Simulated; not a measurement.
# S4Rh2, r2SCAN +U: a self-consistent calculation at fixed positions

Program: an electronic-structure code (development build), plane waves with its own PAW datasets. The cell is a known structure type with other elements put in, at an estimated volume. It was generated, and needn't be a real material.

## Input

Lengths are in Å, energies in eV and positions fractional. Keys for the starting density, mixing and convergence are left out.

```yaml
crystal:
  lattice:
    - [5.58237, 0.0, 0.0]
    - [0.0, 5.58237, 0.0]
    - [0.0, 0.0, 3.70213]
  atoms:
    - { symbol: S, position: [0.30369, 0.30369, 0.0] }
    - { symbol: S, position: [0.19631, 0.80369, 0.5] }
    - { symbol: S, position: [0.69631, 0.69631, 0.0] }
    - { symbol: S, position: [0.80369, 0.19631, 0.5] }
    - { symbol: Rh, position: [0.0, 0.0, 0.0] }
    - { symbol: Rh, position: [0.5, 0.5, 0.5] }
kpoints:
  mp_grid: { grid: [3, 3, 5], shift: [0.5, 0.5, 0.0] }
magnetization:
  spin_polarized: true
scf:
  occupations: { method: fermi_dirac, width: 0.0127 }
hamiltonian:
  pseudopotentials: { kind: paw }
  xc: r2scan
  hubbard:
    projectors: all-electron-ortho-atomic
    sites: [{ species: Rh, l: d, u_eff: 0.83 }]
    double_counting: amf
basis:
  ecutwfc: 500
```

## Result

- Free energy: -16455.4702 eV per cell, -2742.5784 eV per atom (its zero depends on the PAW datasets)
- Energy extrapolated to zero smearing: -16455.4697 eV per cell
- Valence electrons: 58
- k-points at the start of the run: 9
- Spin: collinear
- Total spin moment of the cell: about 2.0 μB

Electrons near each atom are the smooth valence density's integral over a sphere (radii in Å: S 1.32, Rh 1.40). The spheres may overlap, only waves up to 11 Å⁻¹ are summed, and the values aren't ionic charges. The spin moments are the program's own, from other spheres that don't overlap.

| Atom | Electrons | Spin moment, μB |
|---|---|---|
| S 1 | 5.29 | 0.28 |
| S 2 | 5.29 | 0.28 |
| S 3 | 5.29 | 0.28 |
| S 4 | 5.29 | 0.28 |
| Rh 5 | 16.31 | 0.24 |
| Rh 6 | 16.31 | 0.24 |

Long-wave Fourier components of the smooth valence density, as its integral over the cell times exp(-iG·r), in electrons:

| h k l | d, Å | Re | Im |
|---|---|---|---|
| 1 1 0 | 3.947 | 26.9 | 0.00 |
| 1 -1 0 | 3.947 | 26.9 | 0.00 |
| 0 1 1 | 3.085 | 18.2 | 0.00 |
| 0 1 -1 | 3.085 | 18.2 | 0.00 |
| 1 0 1 | 3.085 | 18.2 | 0.00 |
| 1 0 -1 | 3.085 | 18.2 | 0.00 |
| 0 2 0 | 2.791 | 13.1 | 0.00 |
| 2 0 0 | 2.791 | 13.1 | 0.00 |
| 1 1 1 | 2.700 | -7.40 | 0.00 |
| 1 1 -1 | 2.700 | -7.40 | 0.00 |
| 1 -1 1 | 2.700 | 7.40 | 0.00 |
| 1 -1 -1 | 2.700 | 7.40 | 0.00 |
| 1 2 0 | 2.497 | 4.14 | 0.00 |
| 1 -2 0 | 2.497 | -4.14 | 0.00 |

This state isn't known to be the ground state.
